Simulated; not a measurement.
# Ce4Cu2P4O2, a composed functional: a self-consistent calculation at fixed positions

Program: an electronic-structure code (development build), plane waves with its own PAW datasets. The cell is a known structure type with other elements put in, at an estimated volume. It was generated, and needn't be a real material.

## Input

Lengths are in Å, energies in eV and positions fractional. Keys for the starting density, mixing and convergence are left out.

```yaml
crystal:
  lattice:
    - [0.0, 4.23513, 0.0]
    - [7.556071, -2.117565, 0.0]
    - [-1.03111, 2.117565, -7.532623]
  atoms:
    - { symbol: Ce, position: [0.13162, 0.95219, 0.68895] }
    - { symbol: Ce, position: [0.86838, 0.04781, 0.31105] }
    - { symbol: Ce, position: [0.17243, 0.61335, 0.26849] }
    - { symbol: Ce, position: [0.82757, 0.38665, 0.73151] }
    - { symbol: Cu, position: [0.41128, 0.69824, 0.87568] }
    - { symbol: Cu, position: [0.58872, 0.30176, 0.12432] }
    - { symbol: P, position: [0.14855, 0.2694, 0.9723] }
    - { symbol: P, position: [0.85145, 0.7306, 0.0277] }
    - { symbol: P, position: [0.54815, 0.6446, 0.5483] }
    - { symbol: P, position: [0.45185, 0.3554, 0.4517] }
    - { symbol: O, position: [0.2784, 0.9264, 0.3696] }
    - { symbol: O, position: [0.7216, 0.0736, 0.6304] }
kpoints:
  mp_grid: { grid: [5, 3, 3], shift: [0.0, 0.5, 0.5] }
magnetization:
  spin_polarized: false
scf:
  occupations: { method: fermi_dirac }
  lower_state_search: "off"
hamiltonian:
  pseudopotentials: { kind: paw }
  xc: { exchange: { rpw86: 0.55, rpbe: 0.45 }, correlation: pbe }
basis:
  ecutwfc: 420
```

## Result

- Free energy: -43948.1938 eV per cell, -3662.3495 eV per atom (its zero depends on the PAW datasets)
- Energy extrapolated to zero smearing: -43947.7185 eV per cell
- Valence electrons: 118
- k-points at the start of the run: 23
- Spin: not polarised

Electrons near each atom are the smooth valence density's integral over a sphere (radii in Å: Ce 1.40, Cu 1.40, P 1.39, O 0.95). The spheres may overlap, only waves up to 11 Å⁻¹ are summed, and the values aren't ionic charges.

| Atom | Electrons |
|---|---|
| Ce 1 | 9.30 |
| Ce 2 | 9.30 |
| Ce 3 | 9.32 |
| Ce 4 | 9.32 |
| Cu 5 | 18.56 |
| Cu 6 | 18.56 |
| P 7 | 4.56 |
| P 8 | 4.56 |
| P 9 | 4.67 |
| P 10 | 4.67 |
| O 11 | 5.68 |
| O 12 | 5.68 |

Long-wave Fourier components of the smooth valence density, as its integral over the cell times exp(-iG·r), in electrons:

| h k l | d, Å | Re | Im |
|---|---|---|---|
| 0 0 1 | 7.533 | 8.36 | 0.00 |
| 0 1 0 | 7.486 | -3.65 | 0.00 |
| 0 1 -1 | 5.711 | -2.52 | 0.00 |
| 0 1 1 | 4.983 | -29.0 | 0.00 |
| 1 0 0 | 3.971 | -15.9 | 0.00 |
| 1 -1 1 | 3.971 | -15.9 | 0.00 |
| 1 0 1 | 3.898 | -11.4 | 0.00 |
| 1 -1 0 | 3.898 | -11.4 | 0.00 |
| 0 0 2 | 3.766 | -12.1 | 0.00 |
| 0 2 0 | 3.743 | -13.6 | 0.00 |
| 0 1 -2 | 3.564 | 26.2 | 0.00 |
| 0 2 -1 | 3.549 | -31.6 | 0.00 |
| 1 0 -1 | 3.223 | -16.6 | 0.00 |
| 1 -1 2 | 3.223 | -16.6 | 0.00 |

This state isn't known to be the ground state.
